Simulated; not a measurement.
# Si4Ce2, a composed functional: a self-consistent calculation at fixed positions

Program: an electronic-structure code (development build), plane waves with its own PAW datasets. The cell is a known structure type with other elements put in, at an estimated volume. It was generated, and needn't be a real material.

## Input

Lengths are in Å, energies in eV and positions fractional. Keys for the starting density, mixing and convergence are left out.

```yaml
crystal:
  lattice:
    - [1.950505, 3.37837, 0.0]
    - [-1.950505, 3.37837, 0.0]
    - [0.0, 0.0, 8.396984]
  atoms:
    - { symbol: Si, position: [0.3333, 0.3334, 0.25] }
    - { symbol: Si, position: [0.3333, 0.3334, 0.75] }
    - { symbol: Si, position: [0.6666, 0.6667, 0.25] }
    - { symbol: Si, position: [0.6666, 0.6667, 0.75] }
    - { symbol: Ce, position: [0.0, 0.0, 0.0], spin: 1.0 }
    - { symbol: Ce, position: [0.0, 0.0, 0.5], spin: -1.0 }
kpoints:
  mp_grid: { grid: [5, 5, 2], shift: [0.0, 0.0, 0.0] }
magnetization:
  spin_polarized: true
scf:
  occupations: { method: fermi_dirac }
hamiltonian:
  pseudopotentials: { kind: paw }
  xc: { exchange: r2scan, correlation: pbe }
basis:
  ecutwfc: 500
```

## Result

- Free energy: -15738.3934 eV per cell, -2623.0656 eV per atom (its zero depends on the PAW datasets)
- Energy extrapolated to zero smearing: -15738.3094 eV per cell
- Valence electrons: 40
- k-points at the start of the run: 18
- Spin: collinear, with every site's spin moment under 0.01 μB

Electrons near each atom are the smooth valence density's integral over a sphere (radii in Å: Si 1.40, Ce 1.40). The spheres may overlap, only waves up to 11 Å⁻¹ are summed, and the values aren't ionic charges.

| Atom | Electrons |
|---|---|
| Si 1 | 3.91 |
| Si 2 | 3.91 |
| Si 3 | 3.91 |
| Si 4 | 3.91 |
| Ce 5 | 9.41 |
| Ce 6 | 9.41 |

Long-wave Fourier components of the smooth valence density, as the integral over the cell of the density times exp(-iG·r), in electrons:

| h k l | d, Å | Re | Im |
|---|---|---|---|
| 0 0 2 | 4.199 | 5.71 | 0.00 |
| 0 1 0 | 3.378 | 7.91 | 0.00 |
| 1 0 0 | 3.378 | 7.91 | 0.00 |
| 1 1 0 | 3.378 | 7.91 | 0.00 |
| 0 1 2 | 2.632 | 8.25 | 0.00 |
| 0 1 -2 | 2.632 | 8.25 | 0.00 |
| 1 0 2 | 2.632 | 8.25 | 0.00 |
| 1 0 -2 | 2.632 | 8.25 | 0.00 |
| 1 1 2 | 2.632 | 8.25 | 0.00 |
| 1 1 -2 | 2.632 | 8.25 | 0.00 |
| 0 0 4 | 2.099 | 3.80 | 0.00 |
| 1 -1 0 | 1.950 | 2.46 | 0.00 |
| 1 2 0 | 1.950 | 2.46 | 0.00 |
| 2 1 0 | 1.950 | 2.46 | 0.00 |

This state isn't known to be the ground state. An open f shell has many self-consistent states, and a run often ends in a higher one.
